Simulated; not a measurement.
# Bi4Si2, PBE: a self-consistent calculation at fixed positions

Program: an electronic-structure code (development build), plane waves with its own PAW datasets. The cell is a known structure type with other elements put in, at an estimated volume. It was generated, and needn't be a real material.

## Input

Lengths are in Å, energies in eV and positions fractional. Keys for the starting density, mixing and convergence are left out.

```yaml
crystal:
  lattice:
    - [0.0, 0.0, 6.222568]
    - [3.885653, -3.885653, 3.111284]
    - [3.885653, 3.885653, -3.111284]
  atoms:
    - { symbol: Bi, position: [0.656, 0.5, 0.812] }
    - { symbol: Bi, position: [0.156, 0.188, 0.5] }
    - { symbol: Bi, position: [0.344, 0.5, 0.188] }
    - { symbol: Bi, position: [0.844, 0.812, 0.5] }
    - { symbol: Si, position: [0.25, 0.0, 0.0] }
    - { symbol: Si, position: [0.75, 0.0, 0.0] }
kpoints:
  mp_grid: { grid: [4, 4, 4], shift: [0.0, 0.5, 0.5] }
magnetization:
  spin_polarized: false
scf:
  occupations: { method: fermi_dirac, width: 0.062 }
  lower_state_search: "off"
hamiltonian:
  pseudopotentials: { kind: paw }
  xc: pbe
basis:
  ecutwfc: 420
```

## Result

- Free energy: -50854.7263 eV per cell, -8475.7877 eV per atom (its zero depends on the PAW datasets)
- Energy extrapolated to zero smearing: -50854.6870 eV per cell
- Valence electrons: 68
- k-points at the start of the run: 11
- Spin: not polarised

Electrons near each atom are the smooth valence density's integral over a sphere (radii in Å: Bi 1.40, Si 1.40). The spheres may overlap, only waves up to 11 Å⁻¹ are summed, and the values aren't ionic charges.

| Atom | Electrons |
|---|---|
| Bi 1 | 12.65 |
| Bi 2 | 12.65 |
| Bi 3 | 12.65 |
| Bi 4 | 12.65 |
| Si 5 | 2.77 |
| Si 6 | 2.77 |

Long-wave Fourier components of the smooth valence density, as its integral over the cell times exp(-iG·r), in electrons:

| h k l | d, Å | Re | Im |
|---|---|---|---|
| 0 0 1 | 5.495 | -9.49 | 0.00 |
| 0 1 0 | 5.495 | -9.49 | 0.00 |
| 0 1 1 | 3.886 | -11.4 | 0.00 |
| 0 1 -1 | 3.886 | -11.4 | 0.00 |
| 2 1 -1 | 3.111 | 30.4 | 0.00 |
| 1 0 1 | 3.034 | -24.4 | 0.00 |
| 1 0 -2 | 3.034 | 24.4 | 0.00 |
| 1 1 1 | 3.034 | 24.4 | 0.00 |
| 1 1 -2 | 3.034 | -24.4 | 0.00 |
| 1 2 0 | 3.034 | -24.4 | 0.00 |
| 1 2 -1 | 3.034 | 24.4 | 0.00 |
| 1 -1 0 | 3.034 | 24.4 | 0.00 |
| 1 -1 -1 | 3.034 | -24.4 | 0.00 |
| 0 0 2 | 2.748 | 5.52 | 0.00 |

This state isn't known to be the ground state.
